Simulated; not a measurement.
# AgO2In, HSE06 with spin-orbit coupling: a self-consistent calculation at fixed positions

Program: an electronic-structure code (development build), plane waves with its own PAW datasets. The cell is strained, with displaced atoms. It was generated, and needn't be a real material.

## Input

Lengths are in Å, energies in eV and positions fractional. Keys for the starting density, mixing and convergence are left out.

```yaml
crystal:
  lattice:
    - [1.655337, 2.911202, 0.021289]
    - [-1.691797, 2.932252, 0.010445]
    - [0.032977, -1.912634, 6.539415]
  atoms:
    - { symbol: Ag, position: [0.974076, 0.008758, 0.999576] }
    - { symbol: O, position: [0.051714, 0.081236, 0.325179] }
    - { symbol: O, position: [0.89876, 0.936466, 0.684391] }
    - { symbol: In, position: [0.525473, 0.54766, 0.547398] }
kpoints:
  mp_grid: { grid: [4, 4, 2], shift: [0, 0, 0] }
magnetization:
  noncollinear: true
  spin_orbit: true
scf:
  occupations: { method: fermi_dirac, width: 0.0249 }
hamiltonian:
  pseudopotentials: { kind: paw_fr }
  xc: hse06
basis:
  ecutwfc: 420
```

## Result

The hybrid ran on the mesh above. Its free energy and density were then corrected to a 6×6×3 mesh, by adding the change that a PBE run showed between the two meshes.

- Free energy: -14325.3693 eV per cell, -3581.3423 eV per atom (its zero depends on the PAW datasets)
- Valence electrons: 44
- k-points at the start of the run: 20
- Spin: spinor wavefunctions, with every site's spin moment under 0.01 μB

Electrons near each atom are the smooth valence density's integral over a sphere (radii in Å: Ag 1.40, O 0.95, In 1.40). The spheres may overlap, only waves up to 11 Å⁻¹ are summed, and the values aren't ionic charges.

| Atom | Electrons |
|---|---|
| Ag 1 | 18.05 |
| O 2 | 5.57 |
| O 3 | 5.74 |
| In 4 | 11.46 |

Long-wave Fourier components of the smooth valence density, as the integral over the cell of the density times exp(-iG·r), in electrons:

| h k l | d, Å | Re | Im |
|---|---|---|---|
| 0 0 1 | 6.550 | 1.62 | 3.34 |
| 0 0 2 | 3.275 | 14.1 | -3.97 |
| 0 1 0 | 2.888 | 13.2 | 1.05 |
| 1 1 -1 | 2.885 | 9.15 | 2.95 |
| 1 0 0 | 2.862 | 12.6 | 4.36 |
| 1 1 0 | 2.809 | 23.4 | -1.30 |
| 0 1 -1 | 2.799 | 19.1 | -0.74 |
| 1 0 -1 | 2.763 | 18.9 | 2.87 |
| 0 1 1 | 2.510 | 10.1 | -3.60 |
| 1 0 1 | 2.502 | 10.2 | -1.77 |
| 1 1 -2 | 2.499 | 9.47 | 0.71 |
| 1 1 1 | 2.357 | -1.34 | 4.82 |
| 0 1 -2 | 2.344 | -2.12 | -2.42 |
| 1 0 -2 | 2.315 | -1.81 | -2.35 |

This state isn't known to be the ground state.
